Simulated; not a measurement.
# S2Sb2Se4Mn2, r2SCAN: a self-consistent calculation at fixed positions

Program: an electronic-structure code (development build), plane waves with its own PAW datasets. The cell is a known structure type with other elements put in, at an estimated volume. It was generated, and needn't be a real material.

## Input

Lengths are in Å, energies in eV and positions fractional. Keys for the starting density, mixing and convergence are left out.

```yaml
crystal:
  lattice:
    - [0.0, 3.828078, 0.0]
    - [6.31658, -1.914039, 0.0]
    - [0.212437, 0.0, -9.582307]
  atoms:
    - { symbol: S, position: [0.36336, 0.72672, 0.9229] }
    - { symbol: S, position: [0.63664, 0.27328, 0.0771] }
    - { symbol: Sb, position: [0.29385, 0.5877, 0.31524] }
    - { symbol: Sb, position: [0.70615, 0.4123, 0.68476] }
    - { symbol: Se, position: [0.07442, 0.14884, 0.74199] }
    - { symbol: Se, position: [0.92558, 0.85116, 0.25801] }
    - { symbol: Se, position: [0.3611, 0.7222, 0.55477] }
    - { symbol: Se, position: [0.6389, 0.2778, 0.44523] }
    - { symbol: Mn, position: [0.0, 0.0, 0.5] }
    - { symbol: Mn, position: [0.0, 0.0, 0.0] }
kpoints:
  mp_grid: { grid: [5, 3, 2], shift: [0.0, 0.5, 0.0] }
magnetization:
  spin_polarized: false
scf:
  occupations: { method: fermi_dirac }
  lower_state_search: "off"
hamiltonian:
  pseudopotentials: { kind: paw }
  xc: r2scan
basis:
  ecutwfc: 500
```

## Result

- Free energy: -44527.6623 eV per cell, -4452.7662 eV per atom (its zero depends on the PAW datasets)
- Energy extrapolated to zero smearing: -44527.4304 eV per cell
- Valence electrons: 136
- k-points at the start of the run: 16
- Spin: not polarised

Electrons near each atom are the smooth valence density's integral over a sphere (radii in Å: S 1.32, Sb 1.40, Se 1.40, Mn 1.40). The spheres may overlap, only waves up to 11 Å⁻¹ are summed, and the values aren't ionic charges.

| Atom | Electrons |
|---|---|
| S 1 | 5.01 |
| S 2 | 5.01 |
| Sb 3 | 13.10 |
| Sb 4 | 13.10 |
| Se 5 | 15.14 |
| Se 6 | 15.14 |
| Se 7 | 15.16 |
| Se 8 | 15.16 |
| Mn 9 | 14.33 |
| Mn 10 | 13.92 |

Long-wave Fourier components of the smooth valence density, as its integral over the cell times exp(-iG·r), in electrons:

| h k l | d, Å | Re | Im |
|---|---|---|---|
| 0 0 1 | 9.582 | -31.6 | 0.00 |
| 0 1 0 | 6.315 | 15.8 | 0.00 |
| 0 1 1 | 5.327 | 31.1 | 0.00 |
| 0 1 -1 | 5.220 | -9.69 | 0.00 |
| 0 0 2 | 4.791 | 8.52 | 0.00 |
| 0 1 2 | 3.858 | 16.6 | 0.00 |
| 0 1 -2 | 3.777 | 17.2 | 0.00 |
| 1 0 0 | 3.663 | 19.1 | 0.00 |
| 1 -1 0 | 3.663 | 19.1 | 0.00 |
| 1 0 1 | 3.429 | 13.2 | 0.00 |
| 1 -1 -1 | 3.429 | 13.2 | 0.00 |
| 1 0 -1 | 3.415 | 9.75 | 0.00 |
| 1 -1 1 | 3.415 | 9.75 | 0.00 |
| 0 0 3 | 3.194 | 9.80 | 0.00 |

This state isn't known to be the ground state.
